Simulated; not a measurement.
# Be, PBE: a self-consistent calculation at fixed positions

Program: an electronic-structure code (development build), plane waves with its own PAW datasets. The cell is a known structure type with other elements put in, then strained and with its atoms displaced. It was generated, and needn't be a real material.

## Input

Lengths are in Å, energies in eV and positions fractional. Keys for the starting density, mixing and convergence are left out.

```yaml
crystal:
  lattice:
    - [-1.369741, 1.298285, 1.10393]
    - [1.357996, -1.346717, 1.148401]
    - [1.408652, 1.385629, -1.162638]
  atoms:
    - { symbol: Be, position: [0.919321, 0.948569, 0.941083] }
kpoints:
  mp_grid: { grid: [10, 10, 9], shift: [0.5, 0.5, 0.0] }
magnetization:
  spin_polarized: false
scf:
  occupations: { method: fermi_dirac }
  lower_state_search: "off"
hamiltonian:
  pseudopotentials: { kind: paw }
  xc: pbe
basis:
  ecutwfc: 420
```

## Result

- Free energy: -92.6084 eV per cell, -92.6084 eV per atom (its zero depends on the PAW datasets)
- Energy extrapolated to zero smearing: -92.6056 eV per cell
- Valence electrons: 2
- k-points at the start of the run: 450
- Spin: not polarised

Electrons near each atom are the smooth valence density's integral over a sphere (radii in Å: Be 1.31). The spheres may overlap, only waves up to 11 Å⁻¹ are summed, and the values aren't ionic charges.

| Atom | Electrons |
|---|---|
| Be 1 | 2.27 |

Long-wave Fourier components of the smooth valence density, as its integral over the cell times exp(-iG·r), in electrons:

| h k l | d, Å | Re | Im |
|---|---|---|---|
| 0 0 1 | 1.953 | 0.05 | 0.02 |
| 0 1 -1 | 1.762 | -0.05 | 0.00 |
| 1 0 -1 | 1.754 | -0.05 | -0.01 |
| 0 1 0 | 1.738 | -0.05 | -0.02 |
| 1 0 0 | 1.688 | -0.06 | -0.03 |
| 1 -1 -1 | 1.383 | -0.04 | 0.01 |
| 1 -1 1 | 1.341 | -0.03 | -0.02 |
| 1 1 -1 | 1.125 | -0.03 | -0.02 |
| 1 0 -2 | 1.102 | -0.02 | 0.01 |
| 0 1 -2 | 1.093 | -0.02 | 0.01 |
| 0 1 1 | 1.075 | -0.02 | -0.01 |
| 1 -2 0 | 1.074 | -0.02 | 0.00 |
| 1 -2 1 | 1.069 | -0.02 | -0.01 |
| 2 -1 -1 | 1.064 | -0.02 | -0.01 |

This state isn't known to be the ground state.
